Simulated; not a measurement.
# Sc6Cl4Si6, PBE: a self-consistent calculation at fixed positions

Program: an electronic-structure code (development build), plane waves with its own PAW datasets. The cell is a slab in vacuum. It was generated, and needn't be a real material.

## Input

Lengths are in Å, energies in eV and positions fractional. Keys for the starting density, mixing and convergence are left out.

```yaml
crystal:
  lattice:
    - [4.154703, 0.0, 0.0]
    - [-0.188822, -9.79306, 0.0]
    - [0.0, 0.0, 22.01817119]
  atoms:
    - { symbol: Sc, position: [0.141139, 0.51352, 0.48893744] }
    - { symbol: Sc, position: [0.175569, 0.566111, 0.66277356] }
    - { symbol: Sc, position: [0.655178, 0.853588, 0.33722645] }
    - { symbol: Sc, position: [0.154016, 0.169214, 0.43772815] }
    - { symbol: Sc, position: [0.150226, 0.876677, 0.55197132] }
    - { symbol: Sc, position: [0.164718, 0.206929, 0.6012088] }
    - { symbol: Cl, position: [0.666467, 0.632641, 0.40503202] }
    - { symbol: Cl, position: [0.153639, 0.408886, 0.36801195] }
    - { symbol: Si, position: [0.648176, 0.014088, 0.62763074] }
    - { symbol: Si, position: [0.650948, 0.084657, 0.52096471] }
    - { symbol: Cl, position: [0.160757, 0.890111, 0.42869301] }
    - { symbol: Cl, position: [0.646588, 0.130634, 0.35584459] }
    - { symbol: Si, position: [0.646708, 0.661403, 0.55866267] }
    - { symbol: Si, position: [0.646826, 0.42931, 0.592757] }
    - { symbol: Si, position: [0.658398, 0.778668, 0.64580461] }
    - { symbol: Si, position: [0.637596, 0.313049, 0.5036217] }
kpoints:
  mp_grid: { grid: [4, 2, 1], shift: [0.5, 0.5, 0.0] }
magnetization:
  spin_polarized: false
scf:
  occupations: { method: fermi_dirac }
hamiltonian:
  pseudopotentials: { kind: paw }
  xc: pbe
basis:
  ecutwfc: 420
```

## Result

- Free energy: -20957.7810 eV per cell, -1309.8613 eV per atom (its zero depends on the PAW datasets)
- Energy extrapolated to zero smearing: -20957.6153 eV per cell
- Valence electrons: 118
- k-points at the start of the run: 4
- Spin: not polarised

Electrons near each atom are the smooth valence density's integral over a sphere (radii in Å: Sc 1.40, Cl 1.28, Si 1.40). The spheres may overlap, only waves up to 11 Å⁻¹ are summed, and the values aren't ionic charges.

| Atom | Electrons |
|---|---|
| Sc 1 | 9.31 |
| Sc 2 | 9.32 |
| Sc 3 | 9.21 |
| Sc 4 | 9.37 |
| Sc 5 | 9.40 |
| Sc 6 | 9.40 |
| Cl 7 | 6.19 |
| Cl 8 | 6.16 |
| Si 9 | 3.32 |
| Si 10 | 3.48 |
| Cl 11 | 6.22 |
| Cl 12 | 6.19 |
| Si 13 | 3.46 |
| Si 14 | 3.43 |
| Si 15 | 3.40 |
| Si 16 | 3.57 |

Long-wave Fourier components of the smooth valence density, as its integral over the cell times exp(-iG·r), in electrons:

| h k l | d, Å | Re | Im |
|---|---|---|---|
| 0 0 1 | 22.018 | -91.9 | -2.34 |
| 0 0 2 | 11.009 | 34.3 | 2.81 |
| 0 1 0 | 9.793 | 2.02 | 1.60 |
| 0 1 1 | 8.948 | -2.76 | -6.83 |
| 0 1 -1 | 8.948 | -0.90 | 9.58 |
| 0 0 3 | 7.339 | 12.9 | -1.07 |
| 0 1 2 | 7.317 | 2.07 | 0.25 |
| 0 1 -2 | 7.317 | 0.03 | -12.5 |
| 0 1 3 | 5.873 | 0.08 | 9.75 |
| 0 1 -3 | 5.873 | 1.55 | 1.40 |
| 0 0 4 | 5.505 | -24.9 | -1.41 |
| 0 2 0 | 4.896 | 2.64 | -3.41 |
| 0 1 4 | 4.798 | -2.43 | -11.4 |
| 0 1 -4 | 4.798 | -5.71 | 13.8 |

This state isn't known to be the ground state.
